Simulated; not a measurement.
# N4S6B2, r2SCAN: a self-consistent calculation at fixed positions

Program: an electronic-structure code (development build), plane waves with its own PAW datasets. The cell is a known structure type with other elements put in, at an estimated volume. It was generated, and needn't be a real material.

## Input

Lengths are in Å, energies in eV and positions fractional. Keys for the starting density, mixing and convergence are left out.

```yaml
crystal:
  lattice:
    - [0.0, 5.553762, 0.0]
    - [5.352293, -2.776881, 0.0]
    - [-0.913005, 2.776881, -6.304766]
  atoms:
    - { symbol: "N", position: [0.5803, 0.79896, 0.63836] }
    - { symbol: "N", position: [0.4197, 0.20104, 0.36164] }
    - { symbol: "N", position: [0.80583, 0.42356, 0.8119] }
    - { symbol: "N", position: [0.19417, 0.57644, 0.1881] }
    - { symbol: S, position: [0.1122, 0.8323, 0.6079] }
    - { symbol: S, position: [0.8878, 0.1677, 0.3921] }
    - { symbol: S, position: [0.2874, 0.3531, 0.7783] }
    - { symbol: S, position: [0.7126, 0.6469, 0.2217] }
    - { symbol: S, position: [0.2346, 0.0, 0.0] }
    - { symbol: S, position: [0.7654, 0.0, 0.0] }
    - { symbol: B, position: [0.1155, 0.0527, 0.8217] }
    - { symbol: B, position: [0.8845, 0.9473, 0.1783] }
kpoints:
  mp_grid: { grid: [4, 4, 3], shift: [0.0, 0.5, 0.5] }
magnetization:
  spin_polarized: false
scf:
  occupations: { method: fermi_dirac, width: 0.1435 }
  lower_state_search: "off"
hamiltonian:
  pseudopotentials: { kind: paw }
  xc: r2scan
basis:
  ecutwfc: 500
```

## Result

- Free energy: -7260.4744 eV per cell, -605.0395 eV per atom (its zero depends on the PAW datasets)
- Energy extrapolated to zero smearing: -7260.1648 eV per cell
- Valence electrons: 62
- k-points at the start of the run: 24
- Spin: not polarised

Electrons near each atom are the smooth valence density's integral over a sphere (radii in Å: N 1.02, S 1.32, B 1.15). The spheres may overlap, only waves up to 11 Å⁻¹ are summed, and the values aren't ionic charges.

| Atom | Electrons |
|---|---|
| N 1 | 4.13 |
| N 2 | 4.13 |
| N 3 | 4.11 |
| N 4 | 4.11 |
| S 5 | 5.27 |
| S 6 | 5.27 |
| S 7 | 5.26 |
| S 8 | 5.26 |
| S 9 | 5.67 |
| S 10 | 5.67 |
| B 11 | 4.45 |
| B 12 | 4.45 |

Long-wave Fourier components of the smooth valence density, as its integral over the cell times exp(-iG·r), in electrons:

| h k l | d, Å | Re | Im |
|---|---|---|---|
| 0 0 1 | 6.305 | 3.66 | 0.00 |
| 0 1 0 | 5.297 | 7.25 | 0.00 |
| 1 0 0 | 4.689 | 3.96 | 0.00 |
| 1 -1 1 | 4.689 | 3.96 | 0.00 |
| 1 0 1 | 4.483 | 6.03 | 0.00 |
| 1 -1 0 | 4.483 | 6.03 | 0.00 |
| 0 1 -1 | 4.376 | 0.82 | 0.00 |
| 0 1 1 | 3.796 | 1.51 | 0.00 |
| 1 0 -1 | 3.306 | 1.56 | 0.00 |
| 1 -1 2 | 3.306 | 1.56 | 0.00 |
| 0 0 2 | 3.152 | -6.12 | 0.00 |
| 1 0 2 | 3.095 | -0.72 | 0.00 |
| 1 -1 -1 | 3.095 | -0.72 | 0.00 |
| 1 1 0 | 2.982 | -0.35 | 0.00 |

This state isn't known to be the ground state.
